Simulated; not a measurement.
# F6MoNa, a composed functional: a self-consistent calculation at fixed positions

Program: an electronic-structure code (development build), plane waves with its own PAW datasets. The cell is a slab in vacuum. It was generated, and needn't be a real material.

## Input

Lengths are in Å, energies in eV and positions fractional. Keys for the starting density, mixing and convergence are left out.

```yaml
crystal:
  lattice:
    - [5.570331, 0.0, 0.0]
    - [2.74027, -4.822011, 0.0]
    - [0.0, 0.0, 20.64715741]
  atoms:
    - { symbol: F, position: [0.822221, 0.247579, 0.41167895] }
    - { symbol: F, position: [0.443007, 0.456031, 0.53925781] }
    - { symbol: F, position: [0.441805, 0.043681, 0.53998236] }
    - { symbol: F, position: [0.823941, 0.822883, 0.41336333] }
    - { symbol: F, position: [0.252843, 0.818546, 0.41206108] }
    - { symbol: F, position: [0.003308, 0.473956, 0.53973864] }
    - { symbol: Mo, position: [0.304754, 0.323496, 0.58832105] }
    - { symbol: Na, position: [0.629301, 0.652392, 0.47757823] }
kpoints:
  mp_grid: { grid: [4, 4, 1], shift: [0.5, 0.5, 0.0] }
magnetization:
  spin_polarized: false
scf:
  occupations: { method: fermi_dirac }
  lower_state_search: "off"
hamiltonian:
  pseudopotentials: { kind: paw }
  xc:
    exchange: { pbe: { weight: 1.0, kappa: 0.719, mu: 0.1834 } }
    correlation: pbe
efield:
  axis: 3
  dipole_correction: true
basis:
  ecutwfc: 420
```

## Result

- Free energy: -11227.3563 eV per cell, -1403.4195 eV per atom (its zero depends on the PAW datasets)
- Energy extrapolated to zero smearing: -11227.0199 eV per cell
- Valence electrons: 65
- k-points at the start of the run: 8
- Spin: not polarised

Electrons near each atom are the smooth valence density's integral over a sphere (radii in Å: F 0.96, Mo 1.40, Na 1.40). The spheres may overlap, only waves up to 11 Å⁻¹ are summed, and the values aren't ionic charges.

| Atom | Electrons |
|---|---|
| F 1 | 6.38 |
| F 2 | 6.90 |
| F 3 | 6.86 |
| F 4 | 6.40 |
| F 5 | 6.40 |
| F 6 | 6.78 |
| Mo 7 | 14.64 |
| Na 8 | 8.45 |

Long-wave Fourier components of the smooth valence density, as the integral over the cell of the density times exp(-iG·r), in electrons:

| h k l | d, Å | Re | Im |
|---|---|---|---|
| 0 0 1 | 20.647 | -58.5 | -0.07 |
| 0 0 2 | 10.324 | 41.3 | -0.32 |
| 0 0 3 | 6.882 | -19.3 | 1.83 |
| 0 0 4 | 5.162 | -0.80 | -4.90 |
| 1 0 0 | 4.843 | -8.90 | -3.99 |
| 0 1 0 | 4.822 | -9.89 | -2.57 |
| 1 1 0 | 4.804 | -8.76 | 2.02 |
| 1 0 1 | 4.715 | 18.6 | -2.42 |
| 1 0 -1 | 4.715 | -0.90 | 8.49 |
| 0 1 1 | 4.696 | 19.2 | -4.61 |
| 0 1 -1 | 4.696 | 0.09 | 8.02 |
| 1 1 1 | 4.679 | 2.63 | -10.4 |
| 1 1 -1 | 4.679 | 14.3 | 8.68 |
| 1 0 2 | 4.385 | -25.2 | 8.50 |

This state isn't known to be the ground state.
